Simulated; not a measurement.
# ThGa2, PBE: a self-consistent calculation at fixed positions

Program: an electronic-structure code (development build), plane waves with its own PAW datasets. The cell is a known structure type with other elements put in, then strained and with its atoms displaced. It was generated, and needn't be a real material.

## Input

Lengths are in Å, energies in eV and positions fractional. Keys for the starting density, mixing and convergence are left out.

```yaml
crystal:
  lattice:
    - [2.089778, 3.643711, 0.00453]
    - [-2.146196, 3.676285, -0.001266]
    - [0.005782, 0.00188, 4.201228]
  atoms:
    - { symbol: Th, position: [0.990457, 0.006051, 0.01642] }
    - { symbol: Ga, position: [0.340342, 0.338874, 0.487826] }
    - { symbol: Ga, position: [0.64886, 0.683597, 0.49685] }
kpoints:
  mp_grid: { grid: [5, 5, 4], shift: [0.5, 0.0, 0.0] }
magnetization:
  spin_polarized: false
scf:
  occupations: { method: fermi_dirac }
  lower_state_search: "off"
hamiltonian:
  pseudopotentials: { kind: paw }
  xc: pbe
basis:
  ecutwfc: 420
```

## Result

- Free energy: -20801.5038 eV per cell, -6933.8346 eV per atom (its zero depends on the PAW datasets)
- Energy extrapolated to zero smearing: -20801.4873 eV per cell
- Valence electrons: 38
- k-points at the start of the run: 51
- Spin: not polarised

Electrons near each atom are the smooth valence density's integral over a sphere (radii in Å: Th 1.40, Ga 1.40). The spheres may overlap, only waves up to 11 Å⁻¹ are summed, and the values aren't ionic charges.

| Atom | Electrons |
|---|---|
| Th 1 | 8.49 |
| Ga 2 | 12.42 |
| Ga 3 | 12.41 |

Long-wave Fourier components of the smooth valence density, as its integral over the cell times exp(-iG·r), in electrons:

| h k l | d, Å | Re | Im |
|---|---|---|---|
| 0 0 1 | 4.201 | -14.7 | -1.71 |
| 0 1 0 | 3.691 | -4.06 | 0.47 |
| 1 1 0 | 3.660 | -3.99 | 0.46 |
| 1 0 0 | 3.642 | -6.10 | -0.07 |
| 0 1 -1 | 2.775 | 11.6 | -0.81 |
| 0 1 1 | 2.770 | 10.8 | -0.61 |
| 1 1 1 | 2.761 | 11.5 | -0.15 |
| 1 1 -1 | 2.758 | 10.6 | -0.26 |
| 1 0 1 | 2.756 | 12.4 | 0.64 |
| 1 0 -1 | 2.748 | 13.2 | 0.35 |
| 1 2 0 | 2.128 | 15.8 | -1.57 |
| 1 -1 0 | 2.118 | 15.6 | 1.63 |
| 0 0 2 | 2.101 | 15.5 | 1.11 |
| 2 1 0 | 2.100 | 15.5 | 0.07 |

This state isn't known to be the ground state.
